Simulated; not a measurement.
# SrTl, PBE: a self-consistent calculation at fixed positions

Program: an electronic-structure code (development build), plane waves with its own PAW datasets. The cell is a known structure type with other elements put in, then strained and with its atoms displaced. It was generated, and needn't be a real material.

## Input

Lengths are in Å, energies in eV and positions fractional. Keys for the starting density, mixing and convergence are left out.

```yaml
crystal:
  lattice:
    - [3.988732, -0.026997, -0.015234]
    - [-0.026997, 4.015897, 0.021007]
    - [-0.015234, 0.021007, 3.959693]
  atoms:
    - { symbol: Sr, position: [0.106091, 0.965093, 0.047078] }
    - { symbol: Tl, position: [0.482843, 0.497944, 0.533271] }
kpoints:
  mp_grid: { grid: [5, 5, 5], shift: [0.5, 0.0, 0.0] }
magnetization:
  spin_polarized: false
scf:
  occupations: { method: cold, width: 0.1461 }
  lower_state_search: "off"
hamiltonian:
  pseudopotentials: { kind: paw }
  xc: pbe
basis:
  ecutwfc: 420
```

## Result

- Free energy: -14988.8689 eV per cell, -7494.4345 eV per atom (its zero depends on the PAW datasets)
- Energy extrapolated to zero smearing: -14988.8666 eV per cell
- Valence electrons: 23
- k-points at the start of the run: 63
- Spin: not polarised

Electrons near each atom are the smooth valence density's integral over a sphere (radii in Å: Sr 1.40, Tl 1.40). The spheres may overlap, only waves up to 11 Å⁻¹ are summed, and the values aren't ionic charges.

| Atom | Electrons |
|---|---|
| Sr 1 | 8.08 |
| Tl 2 | 11.36 |

Long-wave Fourier components of the smooth valence density, as its integral over the cell times exp(-iG·r), in electrons:

| h k l | d, Å | Re | Im |
|---|---|---|---|
| 0 1 0 | 4.016 | -2.99 | 1.22 |
| 1 0 0 | 3.988 | -4.07 | -4.73 |
| 0 0 1 | 3.959 | -2.90 | 0.08 |
| 1 -1 0 | 2.849 | 9.17 | -2.70 |
| 0 1 1 | 2.834 | 10.6 | -1.58 |
| 1 0 -1 | 2.821 | 10.0 | 0.46 |
| 1 1 0 | 2.811 | 10.1 | -1.05 |
| 0 1 -1 | 2.805 | 9.88 | 3.47 |
| 1 0 1 | 2.799 | 8.71 | -4.08 |
| 1 -1 -1 | 2.327 | -1.91 | -3.29 |
| 1 -1 1 | 2.299 | -3.52 | -2.44 |
| 1 1 1 | 2.294 | -2.39 | -1.75 |
| 1 1 -1 | 2.290 | -1.34 | -2.02 |
| 0 2 0 | 2.008 | 5.93 | 1.08 |

This state isn't known to be the ground state.
